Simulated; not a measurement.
# Si4U2Ru4, PBE: a self-consistent calculation at fixed positions

Program: an electronic-structure code (development build), plane waves with its own PAW datasets. The cell matches entry 1539916 of the Crystallography Open Database, at 1.031 times its volume per atom.

## Input

Lengths are in Å, energies in eV and positions fractional. Keys for the starting density, mixing and convergence are left out.

```yaml
crystal:
  lattice:
    - [0.0, 0.0, 9.69678398]
    - [-4.17163727, 4.17163727, 0.0]
    - [2.08581864, 2.08581864, -4.84839199]
  atoms:
    - { symbol: Si, position: [0.371, 0.0, 0.0] }
    - { symbol: Si, position: [0.871, 0.5, 0.0] }
    - { symbol: Si, position: [0.129, 0.5, 0.0] }
    - { symbol: Si, position: [0.629, 0.0, 0.0] }
    - { symbol: U, position: [0.0, 0.0, 0.0], spin: 2.0 }
    - { symbol: U, position: [0.5, 0.5, 0.0], spin: -2.0 }
    - { symbol: Ru, position: [0.0, 0.75, 0.5], spin: 2.0 }
    - { symbol: Ru, position: [0.5, 0.25, 0.5], spin: -2.0 }
    - { symbol: Ru, position: [0.0, 0.25, 0.5], spin: 2.0 }
    - { symbol: Ru, position: [0.5, 0.75, 0.5], spin: -2.0 }
kpoints:
  mp_grid: { grid: [4, 3, 6], shift: [0.0, 0.0, 0.5] }
magnetization:
  spin_polarized: true
scf:
  occupations: { method: gaussian, width: 0.0283 }
hamiltonian:
  pseudopotentials: { kind: paw }
  xc: pbe
basis:
  ecutwfc: 420
```

## Result

- Free energy: -54245.6828 eV per cell, -5424.5683 eV per atom (its zero depends on the PAW datasets)
- Energy extrapolated to zero smearing: -54245.6815 eV per cell
- Valence electrons: 108
- k-points at the start of the run: 24
- Spin: collinear
- Total spin moment of the cell: about 0.0 μB

Electrons near each atom are the smooth valence density's integral over a sphere (radii in Å: Si 1.40, U 1.40, Ru 1.40). The spheres may overlap, only waves up to 11 Å⁻¹ are summed, and the values aren't ionic charges. The spin moments are the program's own, from other spheres that don't overlap.

| Atom | Electrons | Spin moment, μB |
|---|---|---|
| Si 1 | 3.96 | -0.01 |
| Si 2 | 3.96 | 0.01 |
| Si 3 | 3.96 | 0.01 |
| Si 4 | 3.96 | -0.01 |
| U 5 | 10.79 | 1.92 |
| U 6 | 10.79 | -1.92 |
| Ru 7 | 15.46 | 0.00 |
| Ru 8 | 15.46 | 0.00 |
| Ru 9 | 15.46 | 0.00 |
| Ru 10 | 15.46 | 0.00 |

Long-wave Fourier components of the smooth valence density, as the integral over the cell of the density times exp(-iG·r), in electrons:

| h k l | d, Å | Re | Im |
|---|---|---|---|
| 2 0 -1 | 4.848 | -33.9 | 0.00 |
| 1 1 -1 | 3.832 | 10.1 | 0.00 |
| 1 -1 0 | 3.832 | 10.1 | 0.00 |
| 1 1 0 | 3.832 | 10.1 | 0.00 |
| 1 -1 -1 | 3.832 | 10.1 | 0.00 |
| 0 0 1 | 2.950 | -23.5 | 0.00 |
| 0 2 0 | 2.950 | -23.5 | 0.00 |
| 3 1 -2 | 2.555 | 9.87 | 0.00 |
| 3 -1 -1 | 2.555 | 9.87 | 0.00 |
| 3 1 -1 | 2.555 | 9.87 | 0.00 |
| 3 -1 -2 | 2.555 | 9.87 | 0.00 |
| 2 0 0 | 2.520 | 39.6 | 0.00 |
| 2 0 -2 | 2.520 | 39.6 | 0.00 |
| 2 2 -1 | 2.520 | 39.6 | 0.00 |

This state isn't known to be the ground state. An open f shell has many self-consistent states, and a run often ends in a higher one.
